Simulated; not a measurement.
# Sr2F2Bi2S4, a composed functional: a self-consistent calculation at fixed positions

Program: an electronic-structure code (development build), plane waves with its own PAW datasets. The cell is strained, with displaced atoms. It was generated, and needn't be a real material. It carries a charge of +1 e.

## Input

Lengths are in Å, energies in eV and positions fractional. Keys for the starting density, mixing and convergence are left out.

```yaml
crystal:
  lattice:
    - [3.845823, 0.096384, 0.061102]
    - [0.096384, 4.146618, -0.013381]
    - [0.20693, -0.045317, 14.01205]
  atoms:
    - { symbol: Sr, position: [0.2643, 0.210382, 0.086214] }
    - { symbol: Sr, position: [0.738126, 0.74709, 0.893949] }
    - { symbol: F, position: [0.721833, 0.262771, 0.008693] }
    - { symbol: F, position: [0.250057, 0.770496, 0.017682] }
    - { symbol: Bi, position: [0.255912, 0.236168, 0.620558] }
    - { symbol: Bi, position: [0.762775, 0.753239, 0.376004] }
    - { symbol: S, position: [0.283333, 0.259926, 0.388475] }
    - { symbol: S, position: [0.746847, 0.740473, 0.602744] }
    - { symbol: S, position: [0.263267, 0.309475, 0.846928] }
    - { symbol: S, position: [0.762483, 0.829789, 0.186215] }
kpoints:
  mp_grid: { grid: [5, 4, 2], shift: [0.5, 0.0, 0.0] }
magnetization:
  spin_polarized: false
scf:
  occupations: { method: fermi_dirac, width: 0.1069 }
  lower_state_search: "off"
hamiltonian:
  pseudopotentials: { kind: paw }
  xc: { exchange: pbe, correlation: pbe }
total_charge: 1
basis:
  ecutwfc: 420
```

## Result

- Free energy: -37122.8858 eV per cell, -3712.2886 eV per atom (its zero depends on the PAW datasets)
- Energy extrapolated to zero smearing: -37122.7793 eV per cell
- Valence electrons: 87
- k-points at the start of the run: 22
- Spin: not polarised

Electrons near each atom are the smooth valence density's integral over a sphere (radii in Å: Sr 1.40, F 0.96, Bi 1.40, S 1.32). The spheres may overlap, only waves up to 11 Å⁻¹ are summed, and the values aren't ionic charges.

| Atom | Electrons |
|---|---|
| Sr 1 | 8.42 |
| Sr 2 | 8.08 |
| F 3 | 6.77 |
| F 4 | 6.76 |
| Bi 5 | 12.51 |
| Bi 6 | 12.58 |
| S 7 | 5.20 |
| S 8 | 5.21 |
| S 9 | 5.21 |
| S 10 | 5.11 |

Long-wave Fourier components of the smooth valence density, as the integral over the cell of the density times exp(-iG·r), in electrons:

| h k l | d, Å | Re | Im |
|---|---|---|---|
| 0 0 1 | 14.007 | 5.36 | -1.24 |
| 0 0 2 | 7.003 | 16.9 | -0.18 |
| 0 0 3 | 4.669 | 19.2 | -0.37 |
| 0 1 0 | 4.143 | 2.79 | -0.13 |
| 0 1 -1 | 3.981 | -7.50 | 2.15 |
| 0 1 1 | 3.965 | 9.50 | -4.45 |
| 1 0 0 | 3.841 | -2.51 | -0.12 |
| 1 0 1 | 3.734 | 6.50 | -2.05 |
| 1 0 -1 | 3.676 | -9.56 | -0.45 |
| 0 1 -2 | 3.578 | 16.4 | 2.05 |
| 0 1 2 | 3.554 | -16.1 | -6.69 |
| 0 0 4 | 3.502 | -23.2 | -6.20 |
| 1 0 2 | 3.413 | -18.4 | -2.20 |
| 1 0 -2 | 3.325 | 15.0 | -2.46 |

This state isn't known to be the ground state.
